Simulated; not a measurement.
# NGeCa3, a composed functional with spin-orbit coupling: a self-consistent calculation at fixed positions

Program: an electronic-structure code (development build), plane waves with its own PAW datasets. The cell matches entry 1527231 of the Crystallography Open Database, at 0.993 times its volume per atom.

## Input

Lengths are in Å, energies in eV and positions fractional. Keys for the starting density, mixing and convergence are left out.

```yaml
crystal:
  lattice:
    - [4.746672, 0.0, 0.0]
    - [0.0, 4.746672, 0.0]
    - [0.0, 0.0, 4.746672]
  atoms:
    - { symbol: "N", position: [0.5, 0.5, 0.5] }
    - { symbol: Ge, position: [0.0, 0.0, 0.0] }
    - { symbol: Ca, position: [0.0, 0.5, 0.5] }
    - { symbol: Ca, position: [0.5, 0.0, 0.5] }
    - { symbol: Ca, position: [0.5, 0.5, 0.0] }
kpoints:
  mp_grid: { grid: [2, 2, 2], shift: [0, 0, 0] }
magnetization:
  noncollinear: true
  spin_orbit: true
scf:
  occupations: { method: fermi_dirac }
hamiltonian:
  pseudopotentials: { kind: paw_fr }
  xc:
    exchange: pbe
    correlation: pbe
    exx: { coeff: 0.472, omega: 0.103 }
basis:
  ecutwfc: 420
```

## Result

The hybrid ran on the mesh above. Its free energy and density were then corrected to a 4×4×4 mesh, by adding the change that a PBE run showed between the two meshes.

- Free energy: -10137.1710 eV per cell, -2027.4342 eV per atom (its zero depends on the PAW datasets)
- Valence electrons: 49
- k-points at the start of the run: 4
- Spin: spinor wavefunctions, with every site's spin moment under 0.01 μB

Electrons near each atom are the smooth valence density's integral over a sphere (radii in Å: N 1.02, Ge 1.40, Ca 1.40). The spheres may overlap, only waves up to 11 Å⁻¹ are summed, and the values aren't ionic charges.

| Atom | Electrons |
|---|---|
| N 1 | 4.88 |
| Ge 2 | 12.81 |
| Ca 3 | 8.52 |
| Ca 4 | 8.52 |
| Ca 5 | 8.52 |

Long-wave Fourier components of the smooth valence density, as its integral over the cell times exp(-iG·r), in electrons:

| h k l | d, Å | Re | Im |
|---|---|---|---|
| 0 0 1 | 4.747 | -0.24 | 0.00 |
| 0 1 0 | 4.747 | -0.24 | 0.00 |
| 1 0 0 | 4.747 | -0.24 | 0.00 |
| 0 1 1 | 3.356 | 8.18 | 0.00 |
| 0 1 -1 | 3.356 | 8.18 | 0.00 |
| 1 0 1 | 3.356 | 8.18 | 0.00 |
| 1 0 -1 | 3.356 | 8.18 | 0.00 |
| 1 1 0 | 3.356 | 8.18 | 0.00 |
| 1 -1 0 | 3.356 | 8.18 | 0.00 |
| 1 1 1 | 2.740 | 21.3 | 0.00 |
| 1 1 -1 | 2.740 | 21.3 | 0.00 |
| 1 -1 1 | 2.740 | 21.3 | 0.00 |
| 1 -1 -1 | 2.740 | 21.3 | 0.00 |
| 0 0 2 | 2.373 | 24.4 | 0.00 |

A later search on this cell and these settings reached a state 12 meV per atom lower, so the state above isn't the ground state.
